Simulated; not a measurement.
# F4Bi3Cl, PBE: a self-consistent calculation at fixed positions

Program: an electronic-structure code (development build), plane waves with its own PAW datasets. The cell is a known structure type with other elements put in, then strained and with its atoms displaced. It was generated, and needn't be a real material.

## Input

Lengths are in Å, energies in eV and positions fractional. Keys for the starting density, mixing and convergence are left out.

```yaml
crystal:
  lattice:
    - [4.047824, -0.016003, -0.076308]
    - [-0.016003, 4.037534, 0.043519]
    - [-0.175307, 0.09998, 9.287729]
  atoms:
    - { symbol: F, position: [0.474179, 0.957484, 0.860047] }
    - { symbol: F, position: [0.022577, 0.456902, 0.849317] }
    - { symbol: F, position: [0.509367, 0.996565, 0.147023] }
    - { symbol: F, position: [0.019213, 0.535675, 0.152076] }
    - { symbol: Bi, position: [0.012378, 0.919038, 0.009459] }
    - { symbol: Cl, position: [0.977548, 0.983674, 0.521018] }
    - { symbol: Bi, position: [0.517753, 0.466386, 0.717523] }
    - { symbol: Bi, position: [0.500425, 0.509697, 0.3088] }
kpoints:
  mp_grid: { grid: [5, 5, 2], shift: [0.0, 0.5, 0.5] }
magnetization:
  spin_polarized: false
scf:
  occupations: { method: fermi_dirac }
  lower_state_search: "off"
hamiltonian:
  pseudopotentials: { kind: paw }
  xc: pbe
basis:
  ecutwfc: 420
```

## Result

- Free energy: -41500.2171 eV per cell, -5187.5271 eV per atom (its zero depends on the PAW datasets)
- Energy extrapolated to zero smearing: -41500.1353 eV per cell
- Valence electrons: 80
- k-points at the start of the run: 25
- Spin: not polarised

Electrons near each atom are the smooth valence density's integral over a sphere (radii in Å: F 0.96, Bi 1.40, Cl 1.28). The spheres may overlap, only waves up to 11 Å⁻¹ are summed, and the values aren't ionic charges.

| Atom | Electrons |
|---|---|
| F 1 | 6.71 |
| F 2 | 6.71 |
| F 3 | 6.69 |
| F 4 | 6.76 |
| Bi 5 | 12.74 |
| Cl 6 | 6.10 |
| Bi 7 | 12.59 |
| Bi 8 | 12.60 |

Long-wave Fourier components of the smooth valence density, as its integral over the cell times exp(-iG·r), in electrons:

| h k l | d, Å | Re | Im |
|---|---|---|---|
| 0 0 1 | 9.281 | 15.8 | 0.44 |
| 0 0 2 | 4.641 | -9.11 | 0.59 |
| 1 0 0 | 4.046 | -5.43 | -1.16 |
| 0 1 0 | 4.037 | -6.18 | 5.29 |
| 1 0 -1 | 3.761 | 9.99 | -2.69 |
| 0 1 1 | 3.731 | 13.7 | 4.81 |
| 0 1 -1 | 3.673 | 5.75 | 5.54 |
| 1 0 1 | 3.659 | 9.78 | -2.98 |
| 1 0 -2 | 3.108 | 22.2 | 3.72 |
| 0 0 3 | 3.094 | -4.18 | -2.11 |
| 0 1 2 | 3.078 | 25.3 | 1.03 |
| 0 1 -2 | 3.014 | 23.3 | 9.08 |
| 1 0 2 | 2.994 | 24.7 | -4.45 |
| 1 -1 0 | 2.868 | 3.34 | -3.35 |

This state isn't known to be the ground state.
